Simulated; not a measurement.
# Lu2Ge2O7, r2SCAN: a self-consistent calculation at fixed positions

Program: an electronic-structure code (development build), plane waves with its own PAW datasets. The cell is a known structure type with other elements put in, at an estimated volume. It was generated, and needn't be a real material.

## Input

Lengths are in Å, energies in eV and positions fractional. Keys for the starting density, mixing and convergence are left out.

```yaml
crystal:
  lattice:
    - [3.416845, 4.464333, 0.0]
    - [3.416845, -4.464333, 0.0]
    - [0.989106, 0.0, -4.657379]
  atoms:
    - { symbol: Lu, position: [0.30718, 0.69282, 0.0] }
    - { symbol: Lu, position: [0.69282, 0.30718, 0.0] }
    - { symbol: Ge, position: [0.2196, 0.2196, 0.5879] }
    - { symbol: Ge, position: [0.7804, 0.7804, 0.4121] }
    - { symbol: O, position: [0.0, 0.0, 0.5] }
    - { symbol: O, position: [0.3832, 0.3832, 0.2844] }
    - { symbol: O, position: [0.6168, 0.6168, 0.7156] }
    - { symbol: O, position: [0.3877, 0.0857, 0.78] }
    - { symbol: O, position: [0.9143, 0.6123, 0.22] }
    - { symbol: O, position: [0.6123, 0.9143, 0.22] }
    - { symbol: O, position: [0.0857, 0.3877, 0.78] }
kpoints:
  mp_grid: { grid: [4, 4, 4], shift: [0.0, 0.0, 0.5] }
magnetization:
  spin_polarized: false
scf:
  occupations: { method: fermi_dirac }
  lower_state_search: "off"
hamiltonian:
  pseudopotentials: { kind: paw }
  xc: r2scan
basis:
  ecutwfc: 500
```

## Result

- Free energy: -42084.2747 eV per cell, -3825.8432 eV per atom (its zero depends on the PAW datasets)
- Energy extrapolated to zero smearing: -42084.2747 eV per cell
- Valence electrons: 120
- k-points at the start of the run: 20
- Spin: not polarised

Electrons near each atom are the smooth valence density's integral over a sphere (radii in Å: Lu 1.40, Ge 1.40, O 0.95). The spheres may overlap, only waves up to 11 Å⁻¹ are summed, and the values aren't ionic charges.

| Atom | Electrons |
|---|---|
| Lu 1 | 22.96 |
| Lu 2 | 22.96 |
| Ge 3 | 16.62 |
| Ge 4 | 16.62 |
| O 5 | 6.09 |
| O 6 | 5.96 |
| O 7 | 5.96 |
| O 8 | 5.92 |
| O 9 | 5.92 |
| O 10 | 5.92 |
| O 11 | 5.92 |

Long-wave Fourier components of the smooth valence density, as the integral over the cell of the density times exp(-iG·r), in electrons:

| h k l | d, Å | Re | Im |
|---|---|---|---|
| 0 1 0 | 5.351 | -12.3 | 0.00 |
| 1 0 0 | 5.351 | -12.3 | 0.00 |
| 0 0 1 | 4.657 | 18.3 | 0.00 |
| 1 -1 0 | 4.464 | 1.08 | 0.00 |
| 0 1 1 | 3.844 | -4.41 | 0.00 |
| 1 0 1 | 3.844 | -4.41 | 0.00 |
| 1 1 0 | 3.342 | 4.32 | 0.00 |
| 0 1 -1 | 3.255 | -33.7 | 0.00 |
| 1 0 -1 | 3.255 | -33.7 | 0.00 |
| 1 -1 1 | 3.223 | -51.6 | 0.00 |
| 1 -1 -1 | 3.223 | -51.6 | 0.00 |
| 1 1 1 | 3.030 | 57.1 | 0.00 |
| 1 -2 0 | 2.719 | 28.6 | 0.00 |
| 2 -1 0 | 2.719 | 28.6 | 0.00 |

This state isn't known to be the ground state.
